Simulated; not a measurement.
# GeKRb2F6, LDA: a self-consistent calculation at fixed positions

Program: an electronic-structure code (development build), plane waves with its own PAW datasets. The cell is a known structure type with other elements put in, at an estimated volume. It was generated, and needn't be a real material.

## Input

Lengths are in Å, energies in eV and positions fractional. Keys for the starting density, mixing and convergence are left out.

```yaml
crystal:
  lattice:
    - [0.0, 4.51787, 4.51787]
    - [4.51787, 0.0, 4.51787]
    - [4.51787, 4.51787, 0.0]
  atoms:
    - { symbol: Ge, position: [0.0, 0.0, 0.0] }
    - { symbol: K, position: [0.5, 0.5, 0.5] }
    - { symbol: Rb, position: [0.25, 0.25, 0.25] }
    - { symbol: Rb, position: [0.75, 0.75, 0.75] }
    - { symbol: F, position: [0.228, 0.228, 0.772] }
    - { symbol: F, position: [0.772, 0.772, 0.228] }
    - { symbol: F, position: [0.772, 0.228, 0.228] }
    - { symbol: F, position: [0.228, 0.772, 0.772] }
    - { symbol: F, position: [0.228, 0.772, 0.228] }
    - { symbol: F, position: [0.772, 0.228, 0.772] }
kpoints:
  mp_grid: { grid: [4, 4, 4], shift: [0.0, 0.0, 0.0] }
magnetization:
  spin_polarized: false
scf:
  occupations: { method: cold, width: 0.017 }
  lower_state_search: "off"
hamiltonian:
  pseudopotentials: { kind: paw }
  xc: lda
basis:
  ecutwfc: 420
```

## Result

- Free energy: -16824.6003 eV per cell, -1682.4600 eV per atom (its zero depends on the PAW datasets)
- Energy extrapolated to zero smearing: -16824.5993 eV per cell
- Valence electrons: 83
- k-points at the start of the run: 8
- Spin: not polarised

Electrons near each atom are the smooth valence density's integral over a sphere (radii in Å: Ge 1.40, K 1.40, Rb 1.40, F 0.96). The spheres may overlap, only waves up to 11 Å⁻¹ are summed, and the values aren't ionic charges.

| Atom | Electrons |
|---|---|
| Ge 1 | 12.97 |
| K 2 | 8.00 |
| Rb 3 | 7.42 |
| Rb 4 | 7.42 |
| F 5 | 6.64 |
| F 6 | 6.64 |
| F 7 | 6.64 |
| F 8 | 6.64 |
| F 9 | 6.64 |
| F 10 | 6.64 |

Long-wave Fourier components of the smooth valence density, as its integral over the cell times exp(-iG·r), in electrons:

| h k l | d, Å | Re | Im |
|---|---|---|---|
| 0 0 1 | 5.217 | 10.1 | 0.00 |
| 0 1 0 | 5.217 | 10.1 | 0.00 |
| 1 0 0 | 5.217 | 10.1 | 0.00 |
| 1 1 1 | 5.217 | 10.1 | 0.00 |
| 0 1 1 | 4.518 | 19.1 | 0.00 |
| 1 0 1 | 4.518 | 19.1 | 0.00 |
| 1 1 0 | 4.518 | 19.1 | 0.00 |
| 0 1 -1 | 3.195 | 13.6 | 0.00 |
| 1 0 -1 | 3.195 | 13.6 | 0.00 |
| 1 1 2 | 3.195 | 13.6 | 0.00 |
| 1 -1 0 | 3.195 | 13.6 | 0.00 |
| 1 2 1 | 3.195 | 13.6 | 0.00 |
| 2 1 1 | 3.195 | 13.6 | 0.00 |
| 0 1 2 | 2.724 | 3.06 | 0.00 |

This state isn't known to be the ground state.
